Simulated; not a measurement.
# Se16Tl8Au4P4, r2SCAN: a self-consistent calculation at fixed positions

Program: an electronic-structure code (development build), plane waves with its own PAW datasets. The cell is a slab in vacuum. It was generated, and needn't be a real material.

## Input

Lengths are in Å, energies in eV and positions fractional. Keys for the starting density, mixing and convergence are left out.

```yaml
crystal:
  lattice:
    - [6.775134, 0.0, 0.0]
    - [-0.042537, 6.823121, 0.0]
    - [0.0, 0.0, 34.75634837]
  atoms:
    - { symbol: Se, position: [0.865756, 0.505277, 0.2681194] }
    - { symbol: Se, position: [0.771916, 0.502525, 0.54328375] }
    - { symbol: Se, position: [0.085429, 0.981897, 0.41475719] }
    - { symbol: Se, position: [0.927009, 0.030277, 0.68373466] }
    - { symbol: Se, position: [0.054917, 0.514232, 0.41861468] }
    - { symbol: Se, position: [0.97175, 0.529291, 0.6887861] }
    - { symbol: Se, position: [0.872453, 0.031069, 0.26992139] }
    - { symbol: Se, position: [0.780823, 0.011592, 0.5441586] }
    - { symbol: Tl, position: [0.403945, 0.225857, 0.24455964] }
    - { symbol: Tl, position: [0.322237, 0.250422, 0.52227231] }
    - { symbol: Tl, position: [0.480935, 0.756138, 0.43513753] }
    - { symbol: Tl, position: [0.383177, 0.735138, 0.71190356] }
    - { symbol: Se, position: [0.278357, 0.221139, 0.3421926] }
    - { symbol: Se, position: [0.176566, 0.225283, 0.6169244] }
    - { symbol: Se, position: [0.680274, 0.771979, 0.33762956] }
    - { symbol: Se, position: [0.565958, 0.77901, 0.61430605] }
    - { symbol: Au, position: [0.914678, 0.527315, 0.47831802] }
    - { symbol: Au, position: [0.803767, 0.521532, 0.7533698] }
    - { symbol: Au, position: [0.921342, 0.022741, 0.48031324] }
    - { symbol: Au, position: [0.81983, 0.024801, 0.75544036] }
    - { symbol: P, position: [0.234636, 0.235763, 0.408448] }
    - { symbol: P, position: [0.125124, 0.280366, 0.67678551] }
    - { symbol: P, position: [0.707229, 0.73946, 0.28436837] }
    - { symbol: P, position: [0.598781, 0.767998, 0.55176012] }
    - { symbol: Tl, position: [0.743585, 0.234328, 0.35366402] }
    - { symbol: Tl, position: [0.626662, 0.271569, 0.62721872] }
    - { symbol: Tl, position: [0.164734, 0.786458, 0.3375879] }
    - { symbol: Tl, position: [0.102222, 0.774714, 0.60561695] }
    - { symbol: Se, position: [0.481812, 0.24746, 0.43527315] }
    - { symbol: Se, position: [0.405966, 0.275692, 0.71223772] }
    - { symbol: Se, position: [0.393977, 0.766007, 0.24540967] }
    - { symbol: Se, position: [0.352711, 0.751632, 0.52683092] }
kpoints:
  mp_grid: { grid: [3, 3, 1], shift: [0.0, 0.5, 0.0] }
magnetization:
  spin_polarized: false
scf:
  occupations: { method: methfessel_paxton, width: 0.0863 }
  lower_state_search: "off"
hamiltonian:
  pseudopotentials: { kind: paw }
  xc: r2scan
efield:
  axis: 3
  dipole_correction: true
  amplitude: 0.14
basis:
  ecutwfc: 500
```

## Result

- Free energy: -235008.5732 eV per cell, -7344.0179 eV per atom (its zero depends on the PAW datasets)
- Energy extrapolated to zero smearing: -235008.5673 eV per cell
- Valence electrons: 456
- k-points at the start of the run: 5
- Spin: not polarised

Electrons near each atom are the smooth valence density's integral over a sphere (radii in Å: Se 1.40, Tl 1.40, Au 1.40, P 1.39). The spheres may overlap, only waves up to 11 Å⁻¹ are summed, and the values aren't ionic charges.

| Atom | Electrons |
|---|---|
| Se 1 | 15.23 |
| Se 2 | 15.22 |
| Se 3 | 15.40 |
| Se 4 | 15.10 |
| Se 5 | 15.28 |
| Se 6 | 15.30 |
| Se 7 | 14.92 |
| Se 8 | 15.34 |
| Tl 9 | 11.11 |
| Tl 10 | 11.12 |
| Tl 11 | 11.14 |
| Tl 12 | 11.14 |
| Se 13 | 15.00 |
| Se 14 | 15.15 |
| Se 15 | 15.52 |
| Se 16 | 15.12 |
| Au 17 | 17.95 |
| Au 18 | 17.67 |
| Au 19 | 17.84 |
| Au 20 | 17.65 |
| P 21 | 5.76 |
| P 22 | 5.41 |
| P 23 | 5.75 |
| P 24 | 6.00 |
| Tl 25 | 11.17 |
| Tl 26 | 11.16 |
| Tl 27 | 11.17 |
| Tl 28 | 11.18 |
| Se 29 | 15.44 |
| Se 30 | 15.00 |
| Se 31 | 14.82 |
| Se 32 | 15.50 |

Long-wave Fourier components of the smooth valence density, as its integral over the cell times exp(-iG·r), in electrons:

| h k l | d, Å | Re | Im |
|---|---|---|---|
| 0 0 1 | 34.756 | -259 | 4.16 |
| 0 0 2 | 17.378 | -36.0 | -0.17 |
| 0 0 3 | 11.585 | 55.0 | -9.88 |
| 0 0 4 | 8.689 | 65.5 | 14.8 |
| 0 0 5 | 6.951 | -43.2 | -6.57 |
| 0 1 0 | 6.823 | 13.4 | -0.06 |
| 1 0 0 | 6.775 | 30.5 | 33.7 |
| 0 1 1 | 6.695 | 2.03 | -11.3 |
| 0 1 -1 | 6.695 | -19.5 | 10.3 |
| 1 0 1 | 6.650 | -42.8 | 6.34 |
| 1 0 -1 | 6.650 | 0.73 | -18.1 |
| 0 1 2 | 6.351 | 2.08 | 9.35 |
| 0 1 -2 | 6.351 | -2.64 | 0.18 |
| 1 0 2 | 6.312 | 5.73 | -7.76 |

This state isn't known to be the ground state.
